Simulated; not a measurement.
# Fe2F4, r2SCAN: a self-consistent calculation at fixed positions

Program: an electronic-structure code (development build), plane waves with its own PAW datasets. The cell is a crystal's, with a point defect. It was generated, and needn't be a real material.

## Input

Lengths are in Å, energies in eV and positions fractional. Keys for the starting density, mixing and convergence are left out.

```yaml
crystal:
  lattice:
    - [4.679934, -0.069683, -0.017719]
    - [-0.069683, 4.744292, 0.019987]
    - [-0.012492, 0.014091, 3.366939]
  atoms:
    - { symbol: Fe, position: [0.989041, 0.012784, 0.993932] }
    - { symbol: F, position: [0.53116, 0.533924, 0.485428] }
    - { symbol: F, position: [0.313625, 0.298132, 0.030552] }
    - { symbol: F, position: [0.211324, 0.793315, 0.496586] }
    - { symbol: Fe, position: [0.700587, 0.666802, 0.006271] }
    - { symbol: F, position: [0.774615, 0.199462, 0.527026] }
kpoints:
  mp_grid: { grid: [4, 4, 5], shift: [0.0, 0.0, 0.5] }
magnetization:
  spin_polarized: false
scf:
  occupations: { method: fermi_dirac, width: 0.0277 }
  lower_state_search: "off"
hamiltonian:
  pseudopotentials: { kind: paw }
  xc: r2scan
basis:
  ecutwfc: 500
```

## Result

- Free energy: -12202.4473 eV per cell, -2033.7412 eV per atom (its zero depends on the PAW datasets)
- Energy extrapolated to zero smearing: -12202.4455 eV per cell
- Valence electrons: 60
- k-points at the start of the run: 42
- Spin: not polarised

Electrons near each atom are the smooth valence density's integral over a sphere (radii in Å: Fe 1.40, F 0.96). The spheres may overlap, only waves up to 11 Å⁻¹ are summed, and the values aren't ionic charges.

| Atom | Electrons |
|---|---|
| Fe 1 | 15.47 |
| F 2 | 6.71 |
| F 3 | 6.65 |
| F 4 | 6.62 |
| Fe 5 | 15.47 |
| F 6 | 6.65 |

Long-wave Fourier components of the smooth valence density, as the integral over the cell of the density times exp(-iG·r), in electrons:

| h k l | d, Å | Re | Im |
|---|---|---|---|
| 0 1 0 | 4.743 | 2.39 | 5.96 |
| 1 0 0 | 4.678 | 3.16 | 9.13 |
| 1 -1 0 | 3.381 | 24.9 | -1.40 |
| 0 0 1 | 3.367 | 12.4 | -0.78 |
| 1 1 0 | 3.283 | 15.8 | -6.38 |
| 0 1 1 | 2.756 | 6.44 | 4.13 |
| 1 0 -1 | 2.742 | 9.93 | 3.81 |
| 0 1 -1 | 2.735 | 5.37 | 0.88 |
| 1 0 1 | 2.723 | 7.05 | 6.78 |
| 1 -1 -1 | 2.399 | 28.3 | 1.06 |
| 1 -1 1 | 2.372 | 26.8 | -2.87 |
| 0 2 0 | 2.371 | -2.77 | -9.57 |
| 1 1 1 | 2.351 | -13.8 | -1.26 |
| 1 1 -1 | 2.350 | -13.7 | -4.48 |

This state isn't known to be the ground state. Spin polarisation was switched off, and a magnetic state may lie much lower.
